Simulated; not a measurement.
# Ir2V2, revPBE with spin-orbit coupling: a self-consistent calculation at fixed positions

Program: an electronic-structure code (development build), plane waves with its own PAW datasets. The cell matches entry 1537698 of the Crystallography Open Database, at 0.966 times its volume per atom.

## Input

Lengths are in Å, energies in eV and positions fractional. Keys for the starting density, mixing and convergence are left out.

```yaml
crystal:
  lattice:
    - [3.87153388, 0.0, 0.0]
    - [0.0, 3.87153388, 0.0]
    - [0.0, 0.0, 3.60862145]
  atoms:
    - { symbol: Ir, position: [0.5, 0.5, 0.0], spin: 1, spin_axis: [0.0, 0.0, 1.0] }
    - { symbol: Ir, position: [0.0, 0.0, 0.0], spin: 1, spin_axis: [0.0, 0.0, 1.0] }
    - { symbol: V, position: [0.0, 0.5, 0.5], spin: 2, spin_axis: [0.0, 0.0, 1.0] }
    - { symbol: V, position: [0.5, 0.0, 0.5], spin: 2, spin_axis: [0.0, 0.0, 1.0] }
kpoints:
  mp_grid: { grid: [5, 5, 5], shift: [0.0, 0.0, 0.5] }
magnetization:
  noncollinear: true
  spin_orbit: true
scf:
  occupations: { method: fermi_dirac }
hamiltonian:
  pseudopotentials: { kind: paw_fr }
  xc: revpbe
basis:
  ecutwfc: 420
```

## Result

- Free energy: -29786.7153 eV per cell, -7446.6788 eV per atom (its zero depends on the PAW datasets)
- Energy extrapolated to zero smearing: -29786.6358 eV per cell
- Valence electrons: 60
- k-points at the start of the run: 18
- Spin: spinor wavefunctions, with every site's spin moment under 0.01 μB

Electrons near each atom are the smooth valence density's integral over a sphere (radii in Å: Ir 1.40, V 1.40). The spheres may overlap, only waves up to 11 Å⁻¹ are summed, and the values aren't ionic charges.

| Atom | Electrons |
|---|---|
| Ir 1 | 16.27 |
| Ir 2 | 16.27 |
| V 3 | 12.61 |
| V 4 | 12.61 |

Long-wave Fourier components of the smooth valence density, as its integral over the cell times exp(-iG·r), in electrons:

| h k l | d, Å | Re | Im |
|---|---|---|---|
| 0 0 1 | 3.609 | 4.37 | 0.00 |
| 1 1 0 | 2.738 | 2.53 | 0.00 |
| 1 -1 0 | 2.738 | 2.53 | 0.00 |
| 1 1 1 | 2.181 | 25.6 | 0.00 |
| 1 1 -1 | 2.181 | 25.6 | 0.00 |
| 1 -1 1 | 2.181 | 25.6 | 0.00 |
| 1 -1 -1 | 2.181 | 25.6 | 0.00 |
| 0 2 0 | 1.936 | 21.4 | 0.00 |
| 2 0 0 | 1.936 | 21.4 | 0.00 |
| 0 0 2 | 1.804 | 19.0 | 0.00 |
| 0 2 1 | 1.706 | -1.08 | 0.00 |
| 0 2 -1 | 1.706 | -1.08 | 0.00 |
| 2 0 1 | 1.706 | -1.08 | 0.00 |
| 2 0 -1 | 1.706 | -1.08 | 0.00 |

This state isn't known to be the ground state.
